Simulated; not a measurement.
# GeAg2S4Ba, r2SCAN: a self-consistent calculation at fixed positions

Program: an electronic-structure code (development build), plane waves with its own PAW datasets. The cell matches entry 7209358 of the Crystallography Open Database, at 1.025 times its volume per atom.

## Input

Lengths are in Å, energies in eV and positions fractional. Keys for the starting density, mixing and convergence are left out.

```yaml
crystal:
  lattice:
    - [-3.441983, 3.441983, 4.041356]
    - [3.441983, -3.441983, 4.041356]
    - [3.441983, 3.441983, -4.041356]
  atoms:
    - { symbol: Ge, position: [0.5, 0.5, 0.0] }
    - { symbol: Ag, position: [0.75, 0.25, 0.5] }
    - { symbol: Ag, position: [0.25, 0.75, 0.5] }
    - { symbol: S, position: [0.5323, 0.5323, 0.3766] }
    - { symbol: S, position: [0.4677, 0.8443, 0.0] }
    - { symbol: S, position: [0.1557, 0.1557, 0.6234] }
    - { symbol: S, position: [0.8443, 0.4677, 0.0] }
    - { symbol: Ba, position: [0.0, 0.0, 0.0] }
kpoints:
  mp_grid: { grid: [4, 4, 4], shift: [0.5, 0.5, 0.5] }
magnetization:
  spin_polarized: false
scf:
  occupations: { method: fermi_dirac, width: 0.0465 }
  lower_state_search: "off"
hamiltonian:
  pseudopotentials: { kind: paw }
  xc: r2scan
basis:
  ecutwfc: 500
```

## Result

- Free energy: -29105.9640 eV per cell, -3638.2455 eV per atom (its zero depends on the PAW datasets)
- Energy extrapolated to zero smearing: -29105.9640 eV per cell
- Valence electrons: 86
- k-points at the start of the run: 11
- Spin: not polarised

Electrons near each atom are the smooth valence density's integral over a sphere (radii in Å: Ge 1.40, Ag 1.40, S 1.32, Ba 1.40). The spheres may overlap, only waves up to 11 Å⁻¹ are summed, and the values aren't ionic charges.

| Atom | Electrons |
|---|---|
| Ge 1 | 13.35 |
| Ag 2 | 17.96 |
| Ag 3 | 17.96 |
| S 4 | 5.40 |
| S 5 | 5.40 |
| S 6 | 5.40 |
| S 7 | 5.40 |
| Ba 8 | 7.31 |

Long-wave Fourier components of the smooth valence density, as its integral over the cell times exp(-iG·r), in electrons:

| h k l | d, Å | Re | Im |
|---|---|---|---|
| 0 1 0 | 5.241 | -9.28 | 0.00 |
| 0 1 -1 | 5.241 | -9.28 | 0.00 |
| 1 0 0 | 5.241 | -9.28 | 0.00 |
| 1 0 -1 | 5.241 | -9.28 | 0.00 |
| 0 0 1 | 4.868 | -11.6 | 0.00 |
| 1 -1 0 | 4.868 | -11.6 | 0.00 |
| 1 1 -1 | 4.041 | -19.6 | 0.00 |
| 1 -1 1 | 3.442 | 32.9 | 0.00 |
| 1 -1 -1 | 3.442 | 32.9 | 0.00 |
| 0 2 -1 | 3.109 | 38.7 | 8.92 |
| 1 1 0 | 3.109 | 38.7 | -8.92 |
| 1 1 -2 | 3.109 | 38.7 | -8.92 |
| 2 0 -1 | 3.109 | 38.7 | 8.92 |
| 0 1 1 | 2.877 | -4.70 | 5.39 |

This state isn't known to be the ground state.
